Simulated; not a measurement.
# ReO6HoCl2, PBE: a self-consistent calculation at fixed positions

Program: an electronic-structure code (development build), plane waves with its own PAW datasets. The cell is a known structure type with other elements put in, then strained and with its atoms displaced. It was generated, and needn't be a real material.

## Input

Lengths are in Å, energies in eV and positions fractional. Keys for the starting density, mixing and convergence are left out.

```yaml
crystal:
  lattice:
    - [-0.073825, 4.108757, 4.193607]
    - [4.160745, -0.029734, 4.149517]
    - [4.063551, 3.967472, 0.06746]
  atoms:
    - { symbol: Re, position: [0.01178, 0.996307, 0.00874] }
    - { symbol: O, position: [0.750769, 0.252359, 0.2391] }
    - { symbol: O, position: [0.240855, 0.752934, 0.255684] }
    - { symbol: O, position: [0.259634, 0.742843, 0.758171] }
    - { symbol: O, position: [0.75051, 0.251122, 0.748583] }
    - { symbol: O, position: [0.256953, 0.237241, 0.749197] }
    - { symbol: O, position: [0.74661, 0.745684, 0.251452] }
    - { symbol: Ho, position: [0.509101, 0.506355, 0.498259] }
    - { symbol: Cl, position: [0.247076, 0.238183, 0.258144] }
    - { symbol: Cl, position: [0.75605, 0.745305, 0.750189] }
kpoints:
  mp_grid: { grid: [4, 4, 4], shift: [0.0, 0.5, 0.0] }
magnetization:
  spin_polarized: false
scf:
  occupations: { method: fermi_dirac }
  lower_state_search: "off"
hamiltonian:
  pseudopotentials: { kind: paw }
  xc: pbe
basis:
  ecutwfc: 420
```

## Result

- Free energy: -27741.0221 eV per cell, -2774.1022 eV per atom (its zero depends on the PAW datasets)
- Energy extrapolated to zero smearing: -27740.5913 eV per cell
- Valence electrons: 86
- k-points at the start of the run: 32
- Spin: not polarised

Electrons near each atom are the smooth valence density's integral over a sphere (radii in Å: Re 1.40, O 0.95, Ho 1.40, Cl 1.28). The spheres may overlap, only waves up to 11 Å⁻¹ are summed, and the values aren't ionic charges.

| Atom | Electrons |
|---|---|
| Re 1 | 13.59 |
| O 2 | 5.52 |
| O 3 | 5.60 |
| O 4 | 5.52 |
| O 5 | 5.54 |
| O 6 | 5.52 |
| O 7 | 5.54 |
| Ho 8 | 19.68 |
| Cl 9 | 5.91 |
| Cl 10 | 5.91 |

Long-wave Fourier components of the smooth valence density, as its integral over the cell times exp(-iG·r), in electrons:

| h k l | d, Å | Re | Im |
|---|---|---|---|
| 1 0 0 | 4.849 | -5.89 | 0.17 |
| 0 1 0 | 4.779 | -5.58 | 0.96 |
| 1 1 1 | 4.733 | -5.47 | 0.29 |
| 0 0 1 | 4.630 | -5.80 | -0.76 |
| 0 1 1 | 4.146 | 26.9 | -1.03 |
| 1 1 0 | 4.137 | 26.9 | -2.97 |
| 1 0 1 | 4.049 | 26.6 | -2.24 |
| 1 -1 0 | 2.959 | 19.0 | -1.91 |
| 1 2 1 | 2.938 | 18.9 | -2.88 |
| 2 1 1 | 2.934 | 18.6 | -4.16 |
| 1 0 -1 | 2.919 | 18.8 | -0.17 |
| 0 1 -1 | 2.855 | 18.3 | 0.00 |
| 1 1 2 | 2.838 | 18.2 | -1.85 |
| 1 -1 -1 | 2.526 | -5.55 | 0.15 |

This state isn't known to be the ground state.
